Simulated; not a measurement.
# Sb4Tm2, PBE: a self-consistent calculation at fixed positions

Program: an electronic-structure code (development build), plane waves with its own PAW datasets. The cell is a known structure type with other elements put in, at an estimated volume. It was generated, and needn't be a real material.

## Input

Lengths are in Å, energies in eV and positions fractional. Keys for the starting density, mixing and convergence are left out.

```yaml
crystal:
  lattice:
    - [4.24959695, 0.0, 0.0]
    - [0.0, 4.24959695, 0.0]
    - [0.0, 0.0, 8.79624876]
  atoms:
    - { symbol: Sb, position: [0.0, 0.0, 0.0] }
    - { symbol: Sb, position: [0.5, 0.5, 0.0] }
    - { symbol: Sb, position: [0.5, 0.0, 0.63] }
    - { symbol: Sb, position: [0.0, 0.5, 0.37] }
    - { symbol: Tm, position: [0.5, 0.0, 0.28] }
    - { symbol: Tm, position: [0.0, 0.5, 0.72] }
kpoints:
  mp_grid: { grid: [4, 4, 2], shift: [0.5, 0.5, 0.5] }
magnetization:
  spin_polarized: true
scf:
  occupations: { method: gaussian, width: 0.2845 }
hamiltonian:
  pseudopotentials: { kind: paw }
  xc: pbe
basis:
  ecutwfc: 420
```

## Result

- Free energy: -51764.5225 eV per cell, -8627.4204 eV per atom (its zero depends on the PAW datasets)
- Energy extrapolated to zero smearing: -51764.2285 eV per cell
- Valence electrons: 106
- k-points at the start of the run: 16 (the crystal's symmetry wasn't imposed)
- Spin: collinear
- Total spin moment of the cell: about 0.0 μB

Electrons near each atom are the smooth valence density's integral over a sphere (radii in Å: Sb 1.40, Tm 1.40). The spheres may overlap, only waves up to 11 Å⁻¹ are summed, and the values aren't ionic charges. The spin moments are the program's own, from other spheres that don't overlap.

| Atom | Electrons | Spin moment, μB |
|---|---|---|
| Sb 1 | 13.14 | 0.00 |
| Sb 2 | 13.14 | 0.00 |
| Sb 3 | 13.18 | 0.00 |
| Sb 4 | 13.18 | 0.00 |
| Tm 5 | 20.89 | 1.43 |
| Tm 6 | 20.89 | -1.43 |

Long-wave Fourier components of the smooth valence density, as the integral over the cell of the density times exp(-iG·r), in electrons:

| h k l | d, Å | Re | Im |
|---|---|---|---|
| 0 0 1 | 8.796 | 0.56 | 0.00 |
| 0 0 2 | 4.398 | -13.6 | 0.00 |
| 0 1 1 | 3.826 | 0.00 | -19.4 |
| 0 1 -1 | 3.826 | 0.00 | 19.4 |
| 1 0 1 | 3.826 | 0.00 | 19.4 |
| 1 0 -1 | 3.826 | 0.00 | -19.4 |
| 0 1 2 | 3.056 | 0.00 | -6.35 |
| 0 1 -2 | 3.056 | 0.00 | 6.35 |
| 1 0 2 | 3.056 | 0.00 | 6.34 |
| 1 0 -2 | 3.056 | 0.00 | -6.34 |
| 1 1 0 | 3.005 | -31.3 | 0.00 |
| 1 -1 0 | 3.005 | -31.3 | 0.00 |
| 0 0 3 | 2.932 | 47.2 | 0.00 |
| 1 1 1 | 2.844 | 34.2 | 0.00 |

This state isn't known to be the ground state. An open f shell has many self-consistent states, and a run often ends in a higher one.
